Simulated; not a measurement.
# N8, a composed functional: a self-consistent calculation at fixed positions

Program: an electronic-structure code (development build), plane waves with its own PAW datasets. The cell matches entry 9008571 of the Crystallography Open Database, at 1.031 times its volume per atom.

## Input

Lengths are in Å, energies in eV and positions fractional. Keys for the starting density, mixing and convergence are left out.

```yaml
crystal:
  lattice:
    - [5.70223789, 0.0, 0.0]
    - [0.0, 5.70223789, 0.0]
    - [0.0, 0.0, 5.70223789]
  atoms:
    - { symbol: "N", position: [0.054, 0.054, 0.054] }
    - { symbol: "N", position: [0.446, 0.946, 0.554] }
    - { symbol: "N", position: [0.554, 0.446, 0.946] }
    - { symbol: "N", position: [0.946, 0.554, 0.446] }
    - { symbol: "N", position: [0.946, 0.946, 0.946] }
    - { symbol: "N", position: [0.554, 0.054, 0.446] }
    - { symbol: "N", position: [0.446, 0.554, 0.054] }
    - { symbol: "N", position: [0.054, 0.446, 0.554] }
kpoints:
  mp_grid: { grid: [3, 3, 3], shift: [0.0, 0.0, 0.0] }
magnetization:
  spin_polarized: false
scf:
  occupations: { method: fermi_dirac }
  lower_state_search: "off"
hamiltonian:
  pseudopotentials: { kind: paw }
  xc: { exchange: { rpw86: 0.62, rpbe: 0.38 }, correlation: pbe }
basis:
  ecutwfc: 420
```

## Result

- Free energy: -3100.0317 eV per cell, -387.5040 eV per atom (its zero depends on the PAW datasets)
- Energy extrapolated to zero smearing: -3100.0317 eV per cell
- Valence electrons: 40
- k-points at the start of the run: 4
- Spin: not polarised

Electrons near each atom are the smooth valence density's integral over a sphere (radii in Å: N 1.02). The spheres may overlap, only waves up to 11 Å⁻¹ are summed, and the values aren't ionic charges.

| Atom | Electrons |
|---|---|
| N 1 | 5.66 |
| N 2 | 5.66 |
| N 3 | 5.66 |
| N 4 | 5.66 |
| N 5 | 5.66 |
| N 6 | 5.66 |
| N 7 | 5.66 |
| N 8 | 5.66 |

Long-wave Fourier components of the smooth valence density, as its integral over the cell times exp(-iG·r), in electrons:

| h k l | d, Å | Re | Im |
|---|---|---|---|
| 1 1 1 | 3.292 | 23.2 | 0.00 |
| 1 1 -1 | 3.292 | 23.2 | 0.00 |
| 1 -1 1 | 3.292 | 23.2 | 0.00 |
| 1 -1 -1 | 3.292 | 23.2 | 0.00 |
| 0 0 2 | 2.851 | 19.1 | 0.00 |
| 0 2 0 | 2.851 | 19.1 | 0.00 |
| 2 0 0 | 2.851 | 19.1 | 0.00 |
| 0 2 1 | 2.550 | -5.03 | 0.00 |
| 0 2 -1 | 2.550 | 5.03 | 0.00 |
| 1 0 2 | 2.550 | -5.03 | 0.00 |
| 1 0 -2 | 2.550 | 5.03 | 0.00 |
| 2 1 0 | 2.550 | -5.03 | 0.00 |
| 2 -1 0 | 2.550 | 5.03 | 0.00 |
| 1 1 2 | 2.328 | -4.17 | 0.00 |

This state isn't known to be the ground state.
